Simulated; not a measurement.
# Se4Mo2Cr, r2SCAN +U with spin-orbit coupling: a self-consistent calculation at fixed positions

Program: an electronic-structure code (development build), plane waves with its own PAW datasets. The cell is a crystal's, with a point defect. It was generated, and needn't be a real material.

## Input

Lengths are in Å, energies in eV and positions fractional. Keys for the starting density, mixing and convergence are left out.

```yaml
crystal:
  lattice:
    - [1.657482, 2.873823, 0.00851]
    - [-1.676853, 2.885007, 0.015445]
    - [-0.027209, 0.05426, 13.073868]
  atoms:
    - { symbol: Se, position: [0.291814, 0.376807, 0.626457] }
    - { symbol: Se, position: [0.668823, 0.679552, 0.1241] }
    - { symbol: Se, position: [0.345129, 0.325386, 0.880808] }
    - { symbol: Se, position: [0.657614, 0.698561, 0.381999] }
    - { symbol: Mo, position: [0.321858, 0.345598, 0.257907], spin: 2, spin_axis: [-0.00208, 0.00415, 0.99999] }
    - { symbol: Mo, position: [0.665299, 0.637748, 0.750901], spin: 2, spin_axis: [-0.00208, 0.00415, 0.99999] }
    - { symbol: Cr, position: [0.012918, 0.99821, 0.532527], spin: 3, spin_axis: [-0.00208, 0.00415, 0.99999] }
kpoints:
  mp_grid: { grid: [6, 6, 2], shift: [0.5, 0.0, 0.0] }
magnetization:
  noncollinear: true
  spin_orbit: true
scf:
  occupations: { method: fermi_dirac }
hamiltonian:
  pseudopotentials: { kind: paw_fr }
  xc: r2scan
  hubbard:
    projectors: all-electron-ortho-atomic
    sites:
      - { species: Cr, l: d, u_eff: 5.51 }
      - { species: Mo, l: d, u_eff: 0.61 }
total_charge: -1
basis:
  ecutwfc: 500
```

## Result

- Free energy: -35186.9363 eV per cell, -5026.7052 eV per atom (its zero depends on the PAW datasets)
- Energy extrapolated to zero smearing: -35186.8722 eV per cell
- Valence electrons: 107
- k-points at the start of the run: 72
- Spin: spinor wavefunctions
- Total spin moment of the cell: about (0.0, 0.0, 4.7) μB

Electrons near each atom are the smooth valence density's integral over a sphere (radii in Å: Se 1.40, Mo 1.40, Cr 1.40). The spheres may overlap, only waves up to 11 Å⁻¹ are summed, and the values aren't ionic charges. The spin moments are the program's own, under a smooth weight round each atom that overlaps its neighbours', so an atom can show some of a neighbour's spin and they needn't add up to the total.

| Atom | Electrons | Spin moment (x, y, z), μB |
|---|---|---|
| Se 1 | 16.05 | 0.00, 0.00, 0.13 |
| Se 2 | 15.21 | 0.00, 0.00, 0.00 |
| Se 3 | 15.26 | 0.00, 0.00, 0.00 |
| Se 4 | 15.53 | 0.00, 0.00, 0.06 |
| Mo 5 | 12.89 | 0.00, 0.00, 0.57 |
| Mo 6 | 12.97 | 0.00, 0.00, -0.42 |
| Cr 7 | 13.89 | -0.01, 0.02, 3.76 |

Eigenvalues of the Hubbard occupation matrices (spin and orbital together):

- Mo 5 4d: 0.39 0.41 0.47 0.48 0.49 0.52 0.55 0.62 0.70 0.79
- Mo 6 4d: 0.43 0.43 0.46 0.47 0.47 0.55 0.58 0.59 0.72 0.83
- Cr 7 3d: 0.04 0.05 0.05 0.11 0.14 0.90 0.92 0.98 0.98 0.99

Long-wave Fourier components of the smooth valence density, as its integral over the cell times exp(-iG·r), in electrons:

| h k l | d, Å | Re | Im |
|---|---|---|---|
| 0 0 1 | 13.073 | -13.8 | 3.04 |
| 0 0 2 | 6.537 | -10.4 | -3.78 |
| 0 0 3 | 4.358 | -7.80 | 5.86 |
| 0 0 4 | 3.268 | -22.1 | -5.38 |
| 0 1 0 | 2.894 | -20.2 | 2.45 |
| 1 1 0 | 2.879 | -19.8 | 0.40 |
| 1 0 0 | 2.877 | -17.5 | -1.95 |
| 0 1 1 | 2.830 | 5.66 | -4.08 |
| 0 1 -1 | 2.821 | -21.2 | -0.08 |
| 1 1 1 | 2.817 | -19.5 | 5.22 |
| 1 0 1 | 2.810 | 2.28 | 4.76 |
| 1 0 -1 | 2.810 | -23.4 | -0.94 |
| 1 1 -1 | 2.807 | 2.73 | -4.05 |
| 0 1 2 | 2.654 | 17.6 | 0.72 |

This state isn't known to be the ground state.
